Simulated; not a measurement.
# Nd3As3OClNa3, a composed functional +U: a self-consistent calculation at fixed positions

Program: an electronic-structure code (development build), plane waves with its own PAW datasets. The cell is a stack of two films. It was generated, and needn't be a real material.

## Input

Lengths are in Å, energies in eV and positions fractional. Keys for the starting density, mixing and convergence are left out.

```yaml
crystal:
  lattice:
    - [4.540088, -0.042132, -0.066084]
    - [0.042132, -4.57832, 0.116518]
    - [-0.20959, -0.369545, 13.70001]
  atoms:
    - { symbol: Nd, position: [0.863025, 0.904914, 0.088481] }
    - { symbol: Nd, position: [0.249877, 0.44914, 0.321316] }
    - { symbol: Nd, position: [0.779591, 0.941172, 0.497373] }
    - { symbol: As, position: [0.316707, 0.366124, 0.112937] }
    - { symbol: As, position: [0.793038, 0.928266, 0.29559] }
    - { symbol: As, position: [0.340474, 0.414772, 0.502565] }
    - { symbol: O, position: [0.627489, 0.542131, 0.860882] }
    - { symbol: Cl, position: [0.189729, 0.971727, 0.687051] }
    - { symbol: Na, position: [0.657624, 0.527607, 0.689517] }
    - { symbol: Na, position: [0.648248, 0.05503, 0.858051] }
    - { symbol: Na, position: [0.151586, 0.4968, 0.881511] }
kpoints:
  mp_grid: { grid: [4, 4, 2], shift: [0.5, 0.0, 0.0] }
magnetization:
  spin_polarized: false
scf:
  occupations: { method: fermi_dirac }
hamiltonian:
  pseudopotentials: { kind: paw }
  xc: { exchange: pbe, correlation: lyp }
  hubbard:
    projectors: all-electron-ortho-atomic
    sites: [{ species: Nd, l: f, u_eff: 6.93 }]
basis:
  ecutwfc: 420
```

## Result

- Free energy: -42650.2785 eV per cell, -3877.2980 eV per atom (its zero depends on the PAW datasets)
- Energy extrapolated to zero smearing: -42650.1582 eV per cell
- Valence electrons: 127
- k-points at the start of the run: 16
- Spin: not polarised

Electrons near each atom are the smooth valence density's integral over a sphere (radii in Å: Nd 1.40, As 1.40, O 0.95, Cl 1.28, Na 1.40). The spheres may overlap, only waves up to 11 Å⁻¹ are summed, and the values aren't ionic charges.

| Atom | Electrons |
|---|---|
| Nd 1 | 11.56 |
| Nd 2 | 11.65 |
| Nd 3 | 11.60 |
| As 4 | 14.01 |
| As 5 | 14.18 |
| As 6 | 14.26 |
| O 7 | 5.53 |
| Cl 8 | 6.19 |
| Na 9 | 8.30 |
| Na 10 | 8.39 |
| Na 11 | 8.39 |

Eigenvalues of the Hubbard occupation matrices (for one spin):

- Nd 1 4f: 0.00 0.00 0.00 0.00 0.00 0.84 0.98
- Nd 2 4f: 0.00 0.00 0.00 0.01 0.01 0.71 0.99
- Nd 3 4f: 0.00 0.00 0.00 0.01 0.01 0.81 0.99

Long-wave Fourier components of the smooth valence density, as its integral over the cell times exp(-iG·r), in electrons:

| h k l | d, Å | Re | Im |
|---|---|---|---|
| 0 0 1 | 13.681 | -5.56 | -11.0 |
| 0 0 2 | 6.841 | 1.40 | 4.47 |
| 0 1 0 | 4.573 | -8.36 | -3.37 |
| 0 0 3 | 4.561 | -15.5 | -2.93 |
| 1 0 0 | 4.538 | -6.72 | 2.57 |
| 0 1 1 | 4.408 | -2.54 | -9.16 |
| 1 0 -1 | 4.347 | 9.34 | 9.62 |
| 0 1 -1 | 4.270 | 0.74 | 6.26 |
| 1 0 1 | 4.268 | -1.25 | -8.14 |
| 0 1 2 | 3.898 | -5.86 | -8.80 |
| 1 0 -2 | 3.836 | 5.25 | -7.55 |
| 1 0 2 | 3.729 | -9.38 | -8.71 |
| 0 1 -2 | 3.712 | -0.67 | -3.61 |
| 0 0 4 | 3.420 | -11.3 | -19.3 |

A later search on this cell and these settings reached a state 1.4 meV per atom lower, so the state above isn't the ground state.
